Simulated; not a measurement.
# Sn2Cs4Au7, a composed functional: a self-consistent calculation at fixed positions

Program: an electronic-structure code (development build), plane waves with its own PAW datasets. The cell is a known structure type with other elements put in, at an estimated volume. It was generated, and needn't be a real material.

## Input

Lengths are in Å, energies in eV and positions fractional. Keys for the starting density, mixing and convergence are left out.

```yaml
crystal:
  lattice:
    - [6.881007, 0.0, 0.0]
    - [-3.440503, 5.959128, 0.0]
    - [-3.440503, 1.986376, 9.810741]
  atoms:
    - { symbol: Sn, position: [0.4507, 0.5493, 0.3521] }
    - { symbol: Sn, position: [0.5493, 0.4507, 0.6479] }
    - { symbol: Cs, position: [0.8122, 0.1878, 0.4366] }
    - { symbol: Cs, position: [0.1878, 0.8122, 0.5634] }
    - { symbol: Au, position: [0.0, 0.0, 0.0] }
    - { symbol: Au, position: [0.7867, 0.2133, 0.7688] }
    - { symbol: Au, position: [0.7867, 0.8046, 0.7688] }
    - { symbol: Au, position: [0.1954, 0.2133, 0.7688] }
    - { symbol: Au, position: [0.2133, 0.7867, 0.2312] }
    - { symbol: Au, position: [0.8046, 0.7867, 0.2312] }
    - { symbol: Au, position: [0.2133, 0.1954, 0.2312] }
    - { symbol: Cs, position: [0.6848, 0.3152, 0.0544] }
    - { symbol: Cs, position: [0.3152, 0.6848, 0.9456] }
kpoints:
  mp_grid: { grid: [3, 3, 2], shift: [0.5, 0.5, 0.5] }
magnetization:
  spin_polarized: false
scf:
  occupations: { method: fermi_dirac, width: 0.0452 }
  lower_state_search: "off"
hamiltonian:
  pseudopotentials: { kind: paw }
  xc:
    exchange: { pbe: { weight: 1.0, kappa: 0.936, mu: 0.2485 } }
    correlation: { pbe: { weight: 1.0, beta: 0.0804 } }
basis:
  ecutwfc: 420
```

## Result

- Free energy: -127222.9315 eV per cell, -9786.3793 eV per atom (its zero depends on the PAW datasets)
- Energy extrapolated to zero smearing: -127222.9168 eV per cell
- Valence electrons: 197
- k-points at the start of the run: 6
- Spin: not polarised

Electrons near each atom are the smooth valence density's integral over a sphere (radii in Å: Sn 1.40, Cs 1.40, Au 1.40). The spheres may overlap, only waves up to 11 Å⁻¹ are summed, and the values aren't ionic charges.

| Atom | Electrons |
|---|---|
| Sn 1 | 12.39 |
| Sn 2 | 12.39 |
| Cs 3 | 6.70 |
| Cs 4 | 6.70 |
| Au 5 | 17.85 |
| Au 6 | 17.87 |
| Au 7 | 17.87 |
| Au 8 | 17.87 |
| Au 9 | 17.87 |
| Au 10 | 17.87 |
| Au 11 | 17.87 |
| Cs 12 | 6.70 |
| Cs 13 | 6.70 |

Long-wave Fourier components of the smooth valence density, as its integral over the cell times exp(-iG·r), in electrons:

| h k l | d, Å | Re | Im |
|---|---|---|---|
| 0 0 1 | 9.811 | 15.5 | 0.00 |
| 0 1 0 | 5.841 | 20.1 | 0.00 |
| 1 0 0 | 5.841 | 20.1 | 0.00 |
| 1 -1 -1 | 5.841 | 20.1 | 0.00 |
| 0 1 1 | 5.524 | 53.8 | 0.00 |
| 1 0 -1 | 5.524 | 53.8 | 0.00 |
| 1 -1 0 | 5.524 | 53.8 | 0.00 |
| 0 0 2 | 4.905 | -65.7 | 0.00 |
| 0 1 -1 | 4.631 | -6.07 | 0.00 |
| 1 0 1 | 4.631 | -6.07 | 0.00 |
| 1 -1 -2 | 4.631 | -6.09 | 0.00 |
| 0 1 2 | 4.188 | -1.10 | 0.00 |
| 1 0 -2 | 4.188 | -1.10 | 0.00 |
| 1 -1 1 | 4.188 | -1.11 | 0.00 |

This state isn't known to be the ground state.
